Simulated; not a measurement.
# S4Tl3Ta, PBE: a self-consistent calculation at fixed positions

Program: an electronic-structure code (development build), plane waves with its own PAW datasets. The cell is strained, with displaced atoms. It was generated, and needn't be a real material.

## Input

Lengths are in Å, energies in eV and positions fractional. Keys for the starting density, mixing and convergence are left out.

```yaml
crystal:
  lattice:
    - [-3.729159, 3.810576, 3.789085]
    - [4.108025, -3.762809, 4.120184]
    - [3.623172, 3.656821, -3.741317]
  atoms:
    - { symbol: S, position: [0.374021, 0.378067, 0.376672] }
    - { symbol: S, position: [0.635854, 0.000204, 0.003179] }
    - { symbol: S, position: [0.999398, 0.989935, 0.644108] }
    - { symbol: S, position: [0.999205, 0.64885, 0.017141] }
    - { symbol: Tl, position: [0.989691, 0.499126, 0.496824] }
    - { symbol: Tl, position: [0.502275, 0.996089, 0.496329] }
    - { symbol: Tl, position: [0.514023, 0.494808, 0.012443] }
    - { symbol: Ta, position: [0.99586, 0.99669, 0.995723] }
kpoints:
  mp_grid: { grid: [4, 3, 4], shift: [0.5, 0.5, 0.0] }
magnetization:
  spin_polarized: false
scf:
  occupations: { method: fermi_dirac }
  lower_state_search: "off"
hamiltonian:
  pseudopotentials: { kind: paw }
  xc: pbe
basis:
  ecutwfc: 420
```

## Result

- Free energy: -47877.4853 eV per cell, -5984.6857 eV per atom (its zero depends on the PAW datasets)
- Energy extrapolated to zero smearing: -47877.4853 eV per cell
- Valence electrons: 76
- k-points at the start of the run: 24
- Spin: not polarised

Electrons near each atom are the smooth valence density's integral over a sphere (radii in Å: S 1.32, Tl 1.40, Ta 1.40). The spheres may overlap, only waves up to 11 Å⁻¹ are summed, and the values aren't ionic charges.

| Atom | Electrons |
|---|---|
| S 1 | 5.17 |
| S 2 | 5.27 |
| S 3 | 5.38 |
| S 4 | 5.24 |
| Tl 5 | 11.15 |
| Tl 6 | 11.17 |
| Tl 7 | 11.15 |
| Ta 8 | 11.14 |

Long-wave Fourier components of the smooth valence density, as the integral over the cell of the density times exp(-iG·r), in electrons:

| h k l | d, Å | Re | Im |
|---|---|---|---|
| 0 1 0 | 5.796 | 3.06 | 0.91 |
| 1 0 0 | 5.459 | 2.77 | 2.24 |
| 1 -1 0 | 5.439 | 3.26 | -1.82 |
| 0 1 -1 | 5.381 | 3.42 | -1.72 |
| 0 0 1 | 5.285 | 2.80 | -1.17 |
| 1 0 -1 | 5.259 | 3.12 | -0.37 |
| 1 1 -1 | 3.940 | 24.7 | 0.47 |
| 1 -1 -1 | 3.851 | 24.5 | -1.46 |
| 1 -1 1 | 3.732 | 23.9 | -0.34 |
| 0 2 -1 | 3.283 | -1.90 | -6.68 |
| 1 1 0 | 3.282 | -1.22 | 7.44 |
| 1 -2 0 | 3.269 | -2.55 | 8.83 |
| 0 1 1 | 3.217 | -0.90 | 8.29 |
| 1 -2 1 | 3.154 | -1.32 | 8.53 |

This state isn't known to be the ground state.
